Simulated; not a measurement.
# Al2O4H2, PBE with spin-orbit coupling: a self-consistent calculation at fixed positions

Program: an electronic-structure code (development build), plane waves with its own PAW datasets. The cell matches entry 9017380 of the Crystallography Open Database, at 1.013 times its volume per atom.

## Input

Lengths are in Å, energies in eV and positions fractional. Keys for the starting density, mixing and convergence are left out.

```yaml
crystal:
  lattice:
    - [1.44413649, 6.14611636, 0.0]
    - [1.44413649, -6.14611636, 0.0]
    - [0.0, 0.0, -3.72482771]
  atoms:
    - { symbol: Al, position: [0.6834, 0.3166, 0.75] }
    - { symbol: Al, position: [0.3166, 0.6834, 0.25] }
    - { symbol: O, position: [0.2901, 0.7099, 0.7687] }
    - { symbol: O, position: [0.7099, 0.2901, 0.2687] }
    - { symbol: O, position: [0.0818, 0.9182, 0.7656] }
    - { symbol: O, position: [0.9182, 0.0818, 0.2656] }
    - { symbol: H, position: [0.0202, 0.9798, 0.6196] }
    - { symbol: H, position: [0.9798, 0.0202, 0.1196] }
kpoints:
  mp_grid: { grid: [6, 6, 5], shift: [0.0, 0.0, 0.5] }
magnetization:
  noncollinear: true
  spin_orbit: true
scf:
  occupations: { method: fermi_dirac }
hamiltonian:
  pseudopotentials: { kind: paw_fr }
  xc: pbe
basis:
  ecutwfc: 420
```

## Result

- Free energy: -3384.5864 eV per cell, -423.0733 eV per atom (its zero depends on the PAW datasets)
- Energy extrapolated to zero smearing: -3384.5864 eV per cell
- Valence electrons: 32
- k-points at the start of the run: 39
- Spin: spinor wavefunctions, with every site's spin moment under 0.01 μB

Electrons near each atom are the smooth valence density's integral over a sphere (radii in Å: Al 1.40, O 0.95, H 0.66). The spheres may overlap, only waves up to 11 Å⁻¹ are summed, and the values aren't ionic charges.

| Atom | Electrons |
|---|---|
| Al 1 | 3.81 |
| Al 2 | 3.81 |
| O 3 | 5.91 |
| O 4 | 5.91 |
| O 5 | 6.00 |
| O 6 | 6.00 |
| H 7 | 1.15 |
| H 8 | 1.15 |

Long-wave Fourier components of the smooth valence density, as its integral over the cell times exp(-iG·r), in electrons:

| h k l | d, Å | Re | Im |
|---|---|---|---|
| 1 -1 0 | 6.146 | -5.11 | 0.00 |
| 1 -1 1 | 3.186 | 4.49 | -0.02 |
| 1 -1 -1 | 3.186 | -4.49 | -0.02 |
| 2 -2 0 | 3.073 | 1.43 | 0.00 |
| 1 0 0 | 2.812 | 6.12 | 0.00 |
| 0 1 0 | 2.812 | 6.12 | 0.00 |
| 2 -2 1 | 2.370 | 13.1 | -1.20 |
| 2 -2 -1 | 2.370 | -13.1 | -1.20 |
| 2 -1 0 | 2.361 | 6.26 | 0.00 |
| 1 -2 0 | 2.361 | 6.26 | 0.00 |
| 1 0 1 | 2.244 | 10.4 | -1.08 |
| 1 0 -1 | 2.244 | -10.4 | -1.08 |
| 0 1 1 | 2.244 | -10.4 | 1.08 |
| 0 1 -1 | 2.244 | 10.4 | 1.08 |

This state isn't known to be the ground state.
